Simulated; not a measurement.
# La2Fe2Si4, r2SCAN: a self-consistent calculation at fixed positions

Program: an electronic-structure code (development build), plane waves with its own PAW datasets. The cell is a known structure type with other elements put in, at an estimated volume. It was generated, and needn't be a real material.

## Input

Lengths are in Å, energies in eV and positions fractional. Keys for the starting density, mixing and convergence are left out.

```yaml
crystal:
  lattice:
    - [4.087829, 0.0, 0.0]
    - [2.043914, -8.48084, 0.0]
    - [0.0, 0.0, -4.011533]
  atoms:
    - { symbol: La, position: [0.1043, 0.7914, 0.75] }
    - { symbol: La, position: [0.8957, 0.2086, 0.25] }
    - { symbol: Fe, position: [0.7502, 0.4996, 0.75] }
    - { symbol: Fe, position: [0.2498, 0.5004, 0.25] }
    - { symbol: Si, position: [0.464, 0.072, 0.75] }
    - { symbol: Si, position: [0.536, 0.928, 0.25] }
    - { symbol: Si, position: [0.319, 0.362, 0.75] }
    - { symbol: Si, position: [0.681, 0.638, 0.25] }
kpoints:
  mp_grid: { grid: [5, 2, 5], shift: [0.0, 0.5, 0.5] }
magnetization:
  spin_polarized: false
scf:
  occupations: { method: fermi_dirac }
  lower_state_search: "off"
hamiltonian:
  pseudopotentials: { kind: paw }
  xc: r2scan
basis:
  ecutwfc: 500
```

## Result

- Free energy: -24061.4169 eV per cell, -3007.6771 eV per atom (its zero depends on the PAW datasets)
- Energy extrapolated to zero smearing: -24061.3224 eV per cell
- Valence electrons: 70
- k-points at the start of the run: 15
- Spin: not polarised

Electrons near each atom are the smooth valence density's integral over a sphere (radii in Å: La 1.40, Fe 1.40, Si 1.40). The spheres may overlap, only waves up to 11 Å⁻¹ are summed, and the values aren't ionic charges.

| Atom | Electrons |
|---|---|
| La 1 | 8.32 |
| La 2 | 8.32 |
| Fe 3 | 16.04 |
| Fe 4 | 16.04 |
| Si 5 | 3.66 |
| Si 6 | 3.66 |
| Si 7 | 3.80 |
| Si 8 | 3.80 |

Long-wave Fourier components of the smooth valence density, as its integral over the cell times exp(-iG·r), in electrons:

| h k l | d, Å | Re | Im |
|---|---|---|---|
| 0 1 0 | 8.481 | -24.0 | 0.00 |
| 0 2 0 | 4.240 | 17.9 | 0.00 |
| 1 1 0 | 3.974 | 4.07 | 0.00 |
| 1 0 0 | 3.974 | 4.07 | 0.00 |
| 0 1 1 | 3.626 | -6.13 | 0.00 |
| 0 1 -1 | 3.626 | 6.13 | 0.00 |
| 1 2 0 | 3.313 | -3.14 | 0.00 |
| 1 -1 0 | 3.313 | -3.14 | 0.00 |
| 0 2 1 | 2.914 | -4.20 | 0.00 |
| 0 2 -1 | 2.914 | 4.20 | 0.00 |
| 0 3 0 | 2.827 | -25.1 | 0.00 |
| 1 1 1 | 2.823 | 15.8 | 0.00 |
| 1 1 -1 | 2.823 | -15.8 | 0.00 |
| 1 0 1 | 2.823 | -15.8 | 0.00 |

This state isn't known to be the ground state.
